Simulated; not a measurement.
# Ta4Se8Sb, r2SCAN: a self-consistent calculation at fixed positions

Program: an electronic-structure code (development build), plane waves with its own PAW datasets. The cell is a known structure type with other elements put in, then strained and with its atoms displaced. It was generated, and needn't be a real material.

## Input

Lengths are in Å, energies in eV and positions fractional. Keys for the starting density, mixing and convergence are left out.

```yaml
crystal:
  lattice:
    - [0.01672, 5.267745, 5.436244]
    - [5.153311, 0.023014, 5.429951]
    - [5.207978, 5.316119, -0.031654]
  atoms:
    - { symbol: Ta, position: [0.647938, 0.6228, 0.561923] }
    - { symbol: Ta, position: [0.192525, 0.572832, 0.607131] }
    - { symbol: Ta, position: [0.587119, 0.582779, 0.206864] }
    - { symbol: Ta, position: [0.601534, 0.205184, 0.578513] }
    - { symbol: Se, position: [0.855674, 0.861044, 0.880983] }
    - { symbol: Se, position: [0.3973, 0.891604, 0.862958] }
    - { symbol: Se, position: [0.888067, 0.873547, 0.405327] }
    - { symbol: Se, position: [0.866196, 0.39294, 0.881214] }
    - { symbol: Se, position: [0.36217, 0.373459, 0.376878] }
    - { symbol: Se, position: [0.940804, 0.356565, 0.365069] }
    - { symbol: Se, position: [0.361528, 0.376244, 0.903898] }
    - { symbol: Se, position: [0.40541, 0.913097, 0.345472] }
    - { symbol: Sb, position: [0.945852, 0.988803, 0.047213] }
kpoints:
  mp_grid: { grid: [3, 3, 3], shift: [0.5, 0.5, 0.0] }
magnetization:
  spin_polarized: false
scf:
  occupations: { method: fermi_dirac, width: 0.1031 }
  lower_state_search: "off"
hamiltonian:
  pseudopotentials: { kind: paw }
  xc: r2scan
basis:
  ecutwfc: 500
```

## Result

- Free energy: -90105.9613 eV per cell, -6931.2278 eV per atom (its zero depends on the PAW datasets)
- Energy extrapolated to zero smearing: -90105.8625 eV per cell
- Valence electrons: 195
- k-points at the start of the run: 14
- Spin: not polarised

Electrons near each atom are the smooth valence density's integral over a sphere (radii in Å: Ta 1.40, Se 1.40, Sb 1.40). The spheres may overlap, only waves up to 11 Å⁻¹ are summed, and the values aren't ionic charges.

| Atom | Electrons |
|---|---|
| Ta 1 | 11.06 |
| Ta 2 | 11.33 |
| Ta 3 | 11.24 |
| Ta 4 | 11.27 |
| Se 5 | 15.17 |
| Se 6 | 15.01 |
| Se 7 | 15.43 |
| Se 8 | 15.19 |
| Se 9 | 15.72 |
| Se 10 | 15.15 |
| Se 11 | 15.09 |
| Se 12 | 15.15 |
| Sb 13 | 13.42 |

Long-wave Fourier components of the smooth valence density, as its integral over the cell times exp(-iG·r), in electrons:

| h k l | d, Å | Re | Im |
|---|---|---|---|
| 0 0 1 | 6.169 | -10.3 | -0.39 |
| 1 1 1 | 6.121 | -5.57 | -12.1 |
| 1 0 0 | 6.093 | -7.79 | 12.5 |
| 0 1 0 | 6.082 | -8.76 | 5.19 |
| 1 1 0 | 5.449 | 1.20 | 7.46 |
| 1 0 1 | 5.280 | 12.0 | 2.38 |
| 0 1 1 | 5.172 | 14.1 | -0.82 |
| 0 1 -1 | 3.801 | 15.1 | 4.19 |
| 2 1 1 | 3.783 | 11.7 | 4.96 |
| 1 0 -1 | 3.764 | 11.5 | 2.70 |
| 1 2 1 | 3.738 | 12.1 | 3.73 |
| 1 1 2 | 3.720 | 14.1 | 0.97 |
| 1 -1 0 | 3.670 | 15.2 | 7.07 |
| 1 1 -1 | 3.275 | 17.7 | -2.95 |

This state isn't known to be the ground state.
